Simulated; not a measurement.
# Ga2Ni2Mn2, a composed functional: a self-consistent calculation at fixed positions

Program: an electronic-structure code (development build), plane waves with its own PAW datasets. The cell is a known structure type with other elements put in, at an estimated volume. It was generated, and needn't be a real material.

## Input

Lengths are in Å, energies in eV and positions fractional. Keys for the starting density, mixing and convergence are left out.

```yaml
crystal:
  lattice:
    - [4.237968, 0.0, 0.0]
    - [-2.118984, 3.67019, 0.0]
    - [0.0, 0.0, 5.460007]
  atoms:
    - { symbol: Ga, position: [0.3333, 0.6667, 0.75] }
    - { symbol: Ga, position: [0.6666, 0.3333, 0.25] }
    - { symbol: Ni, position: [0.3333, 0.6667, 0.25] }
    - { symbol: Ni, position: [0.6666, 0.3333, 0.75] }
    - { symbol: Mn, position: [0.0, 0.0, 0.0] }
    - { symbol: Mn, position: [0.0, 0.0, 0.5] }
kpoints:
  mp_grid: { grid: [5, 5, 4], shift: [0.0, 0.0, 0.5] }
magnetization:
  spin_polarized: false
scf:
  occupations: { method: fermi_dirac }
  lower_state_search: "off"
hamiltonian:
  pseudopotentials: { kind: paw }
  xc: { exchange: { rpbe: 0.79, b88: 0.21 }, correlation: pbe }
basis:
  ecutwfc: 420
```

## Result

- Free energy: -27076.9165 eV per cell, -4512.8194 eV per atom (its zero depends on the PAW datasets)
- Energy extrapolated to zero smearing: -27076.6922 eV per cell
- Valence electrons: 92
- k-points at the start of the run: 18
- Spin: not polarised

Electrons near each atom are the smooth valence density's integral over a sphere (radii in Å: Ga 1.40, Ni 1.38, Mn 1.40). The spheres may overlap, only waves up to 11 Å⁻¹ are summed, and the values aren't ionic charges.

| Atom | Electrons |
|---|---|
| Ga 1 | 12.26 |
| Ga 2 | 12.26 |
| Ni 3 | 17.69 |
| Ni 4 | 17.69 |
| Mn 5 | 14.27 |
| Mn 6 | 14.27 |

Long-wave Fourier components of the smooth valence density, as the integral over the cell of the density times exp(-iG·r), in electrons:

| h k l | d, Å | Re | Im |
|---|---|---|---|
| 0 1 0 | 3.670 | -1.63 | 0.00 |
| 1 0 0 | 3.670 | -1.65 | -0.01 |
| 1 -1 0 | 3.670 | -1.65 | -0.01 |
| 0 1 1 | 3.046 | 7.90 | 0.00 |
| 0 1 -1 | 3.046 | -7.90 | 0.00 |
| 1 0 1 | 3.046 | -7.90 | 0.00 |
| 1 0 -1 | 3.046 | 7.90 | 0.00 |
| 1 -1 1 | 3.046 | 7.90 | 0.00 |
| 1 -1 -1 | 3.046 | -7.90 | 0.00 |
| 0 0 2 | 2.730 | -23.7 | 0.00 |
| 0 1 2 | 2.191 | 34.8 | 0.00 |
| 0 1 -2 | 2.191 | 34.8 | 0.00 |
| 1 0 2 | 2.191 | 34.9 | 0.01 |
| 1 0 -2 | 2.191 | 34.9 | 0.01 |

This state isn't known to be the ground state. Spin polarisation was switched off, and a magnetic state may lie much lower.
